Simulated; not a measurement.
# As4Si2F2Sb2S2, r2SCAN: a self-consistent calculation at fixed positions

Program: an electronic-structure code (development build), plane waves with its own PAW datasets. The cell is a stack of two films. It was generated, and needn't be a real material.

## Input

Lengths are in Å, energies in eV and positions fractional. Keys for the starting density, mixing and convergence are left out.

```yaml
crystal:
  lattice:
    - [7.879926, 0.102863, 0.06842]
    - [-0.625237, 4.414109, -0.066749]
    - [0.059082, -0.093759, 6.946219]
  atoms:
    - { symbol: As, position: [0.659381, 0.812487, 0.227635] }
    - { symbol: As, position: [0.872588, 0.416369, 0.154751] }
    - { symbol: Si, position: [0.269264, 0.857082, 0.193623] }
    - { symbol: Si, position: [0.269143, 0.363434, 0.198349] }
    - { symbol: F, position: [0.001344, 0.004159, 0.1069] }
    - { symbol: F, position: [0.5528, 0.252915, 0.282558] }
    - { symbol: Sb, position: [0.356896, 0.358928, 0.84465] }
    - { symbol: Sb, position: [0.079123, 0.884504, 0.543485] }
    - { symbol: S, position: [0.712497, 0.847487, 0.837318] }
    - { symbol: S, position: [0.705655, 0.379877, 0.555995] }
    - { symbol: As, position: [0.002498, 0.356414, 0.839297] }
    - { symbol: As, position: [0.453493, 0.882055, 0.563107] }
kpoints:
  mp_grid: { grid: [3, 4, 3], shift: [0.0, 0.5, 0.0] }
magnetization:
  spin_polarized: false
scf:
  occupations: { method: fermi_dirac, width: 0.0459 }
  lower_state_search: "off"
hamiltonian:
  pseudopotentials: { kind: paw }
  xc: r2scan
basis:
  ecutwfc: 500
```

## Result

- Free energy: -37155.6349 eV per cell, -3096.3029 eV per atom (its zero depends on the PAW datasets)
- Energy extrapolated to zero smearing: -37155.6134 eV per cell
- Valence electrons: 124
- k-points at the start of the run: 18
- Spin: not polarised

Electrons near each atom are the smooth valence density's integral over a sphere (radii in Å: As 1.40, Si 1.40, F 0.96, Sb 1.40, S 1.32). The spheres may overlap, only waves up to 11 Å⁻¹ are summed, and the values aren't ionic charges.

| Atom | Electrons |
|---|---|
| As 1 | 13.66 |
| As 2 | 13.82 |
| Si 3 | 3.36 |
| Si 4 | 3.43 |
| F 5 | 6.69 |
| F 6 | 6.70 |
| Sb 7 | 13.00 |
| Sb 8 | 12.87 |
| S 9 | 5.00 |
| S 10 | 5.00 |
| As 11 | 13.84 |
| As 12 | 13.69 |

Long-wave Fourier components of the smooth valence density, as its integral over the cell times exp(-iG·r), in electrons:

| h k l | d, Å | Re | Im |
|---|---|---|---|
| 1 0 0 | 7.816 | 3.17 | 6.30 |
| 0 0 1 | 6.944 | 2.75 | -3.77 |
| 1 0 1 | 5.226 | 35.5 | 9.64 |
| 1 0 -1 | 5.157 | -6.89 | 2.90 |
| 0 1 0 | 4.421 | 2.24 | -3.27 |
| 1 -1 0 | 4.076 | -2.80 | 4.64 |
| 2 0 0 | 3.908 | 20.2 | 2.02 |
| 0 1 -1 | 3.776 | -26.9 | -14.8 |
| 0 1 1 | 3.683 | -11.6 | -24.4 |
| 1 1 0 | 3.654 | -10.9 | -13.8 |
| 1 -1 1 | 3.566 | 3.48 | 15.9 |
| 0 0 2 | 3.472 | -12.1 | -11.4 |
| 1 -1 -1 | 3.466 | 16.9 | 12.3 |
| 2 0 1 | 3.425 | -15.5 | 22.1 |

This state isn't known to be the ground state.
